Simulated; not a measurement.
# Rb4Se6, PBE: a self-consistent calculation at fixed positions

Program: an electronic-structure code (development build), plane waves with its own PAW datasets. The cell is strained, with displaced atoms. It was generated, and needn't be a real material.

## Input

Lengths are in Å, energies in eV and positions fractional. Keys for the starting density, mixing and convergence are left out.

```yaml
crystal:
  lattice:
    - [4.03837, 5.491253, -0.007316]
    - [4.073566, -5.516718, 0.030155]
    - [-0.023191, 0.027529, -8.118282]
  atoms:
    - { symbol: Rb, position: [0.098373, 0.904723, 0.051099] }
    - { symbol: Rb, position: [0.907951, 0.096864, 0.548817] }
    - { symbol: Se, position: [0.792229, 0.213012, 0.994636] }
    - { symbol: Se, position: [0.214438, 0.780174, 0.499516] }
    - { symbol: Se, position: [0.080786, 0.404303, 0.166923] }
    - { symbol: Se, position: [0.921209, 0.591917, 0.666855] }
    - { symbol: Se, position: [0.592644, 0.925476, 0.171535] }
    - { symbol: Se, position: [0.402852, 0.08293, 0.674542] }
    - { symbol: Rb, position: [0.574009, 0.417059, 0.329267] }
    - { symbol: Rb, position: [0.426412, 0.57998, 0.825092] }
kpoints:
  mp_grid: { grid: [3, 3, 3], shift: [0.5, 0.0, 0.5] }
magnetization:
  spin_polarized: false
scf:
  occupations: { method: fermi_dirac }
  lower_state_search: "off"
hamiltonian:
  pseudopotentials: { kind: paw }
  xc: pbe
basis:
  ecutwfc: 420
```

## Result

- Free energy: -45891.8275 eV per cell, -4589.1827 eV per atom (its zero depends on the PAW datasets)
- Energy extrapolated to zero smearing: -45891.8203 eV per cell
- Valence electrons: 132
- k-points at the start of the run: 14
- Spin: not polarised

Electrons near each atom are the smooth valence density's integral over a sphere (radii in Å: Rb 1.40, Se 1.40). The spheres may overlap, only waves up to 11 Å⁻¹ are summed, and the values aren't ionic charges.

| Atom | Electrons |
|---|---|
| Rb 1 | 7.46 |
| Rb 2 | 7.46 |
| Se 3 | 14.86 |
| Se 4 | 14.86 |
| Se 5 | 14.93 |
| Se 6 | 14.93 |
| Se 7 | 14.91 |
| Se 8 | 14.89 |
| Rb 9 | 7.45 |
| Rb 10 | 7.45 |

Long-wave Fourier components of the smooth valence density, as the integral over the cell of the density times exp(-iG·r), in electrons:

| h k l | d, Å | Re | Im |
|---|---|---|---|
| 0 0 1 | 8.118 | 0.03 | 0.58 |
| 0 1 0 | 6.550 | 6.93 | -1.03 |
| 1 0 0 | 6.511 | 7.58 | -0.88 |
| 1 -1 0 | 5.504 | -38.8 | 0.61 |
| 0 1 -1 | 5.119 | 5.76 | -17.8 |
| 1 0 -1 | 5.080 | -4.48 | 17.2 |
| 1 0 1 | 5.078 | 4.85 | 17.5 |
| 0 1 1 | 5.076 | -3.44 | -18.7 |
| 1 -1 1 | 4.570 | 28.7 | 28.7 |
| 1 -1 -1 | 4.541 | -28.8 | 28.1 |
| 0 0 2 | 4.059 | 0.75 | -39.7 |
| 1 1 0 | 4.056 | -3.32 | -0.01 |
| 1 1 -1 | 3.636 | -1.14 | -1.14 |
| 1 1 1 | 3.620 | 0.48 | -0.67 |

This state isn't known to be the ground state.
